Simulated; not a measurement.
# Sr2SbMnO6, PBE +U: a self-consistent calculation at fixed positions

Program: an electronic-structure code (development build), plane waves with its own PAW datasets. The cell is strained, with displaced atoms. It was generated, and needn't be a real material.

## Input

Lengths are in Å, energies in eV and positions fractional. Keys for the starting density, mixing and convergence are left out.

```yaml
crystal:
  lattice:
    - [-0.000621, 5.535847, -0.047211]
    - [5.489615, -0.000621, 0.028683]
    - [2.723634, 2.801954, -4.046197]
  atoms:
    - { symbol: Sr, position: [0.255054, 0.750119, 0.494053] }
    - { symbol: Sr, position: [0.753891, 0.260151, 0.484209] }
    - { symbol: Sb, position: [0.000181, 0.002859, 0.991341] }
    - { symbol: Mn, position: [0.487707, 0.493897, 0.005664], spin: -3.0 }
    - { symbol: O, position: [0.765884, 0.766454, 0.470692] }
    - { symbol: O, position: [0.221181, 0.224863, 0.54058] }
    - { symbol: O, position: [0.267546, 0.263084, 0.956559] }
    - { symbol: O, position: [0.264065, 0.779906, 0.952382] }
    - { symbol: O, position: [0.781809, 0.781244, 0.955753] }
    - { symbol: O, position: [0.789323, 0.267093, 0.95098] }
kpoints:
  mp_grid: { grid: [4, 4, 5], shift: [0.0, 0.0, 0.0] }
magnetization:
  spin_polarized: true
scf:
  occupations: { method: fermi_dirac }
  lower_state_search: "off"
hamiltonian:
  pseudopotentials: { kind: paw }
  xc: pbe
  hubbard:
    projectors: all-electron-ortho-atomic
    sites:
      - { species: Mn, l: d, u_eff: 6.68 }
      - { species: O, l: p, u_eff: 0.0 }
    v: [{ species: [Mn, O], l: [d, p], v: 1.4, r_cut: 2.352 }]
basis:
  ecutwfc: 420
```

## Result

- Free energy: -20879.3101 eV per cell, -2087.9310 eV per atom (its zero depends on the PAW datasets)
- Valence electrons: 86
- Spin: collinear
- Total spin moment of the cell: about -4.0 μB

Electrons near each atom are the smooth valence density's integral over a sphere (radii in Å: Sr 1.40, Sb 1.40, Mn 1.40, O 0.95). The spheres may overlap, only waves up to 11 Å⁻¹ are summed, and the values aren't ionic charges. The spin moments are the program's own, from other spheres that don't overlap.

| Atom | Electrons | Spin moment, μB |
|---|---|---|
| Sr 1 | 8.06 | 0.00 |
| Sr 2 | 8.05 | 0.00 |
| Sb 3 | 14.99 | 0.00 |
| Mn 4 | 14.53 | -3.52 |
| O 5 | 5.76 | -0.01 |
| O 6 | 5.85 | 0.01 |
| O 7 | 5.79 | 0.03 |
| O 8 | 5.80 | 0.03 |
| O 9 | 5.81 | 0.04 |
| O 10 | 5.81 | 0.04 |

Long-wave Fourier components of the smooth valence density, as the integral over the cell of the density times exp(-iG·r), in electrons:

| h k l | d, Å | Re | Im |
|---|---|---|---|
| 1 0 1 | 4.602 | 1.59 | 0.29 |
| 0 1 0 | 4.561 | 1.03 | -0.75 |
| 1 0 0 | 4.529 | 1.82 | -1.09 |
| 0 1 1 | 4.518 | 1.00 | 0.52 |
| 0 0 1 | 4.036 | 19.7 | 5.67 |
| 1 -1 0 | 3.898 | 20.3 | 0.76 |
| 1 1 1 | 3.897 | 20.2 | 1.61 |
| 1 -1 1 | 2.831 | 18.2 | 1.21 |
| 1 1 2 | 2.810 | 17.9 | 2.12 |
| 1 1 0 | 2.797 | 18.0 | -0.25 |
| 1 -1 -1 | 2.777 | 18.0 | -0.24 |
| 2 0 1 | 2.768 | 17.7 | 2.66 |
| 0 2 1 | 2.745 | 17.6 | 0.71 |
| 1 0 2 | 2.436 | -3.57 | 1.09 |

This state isn't known to be the ground state.
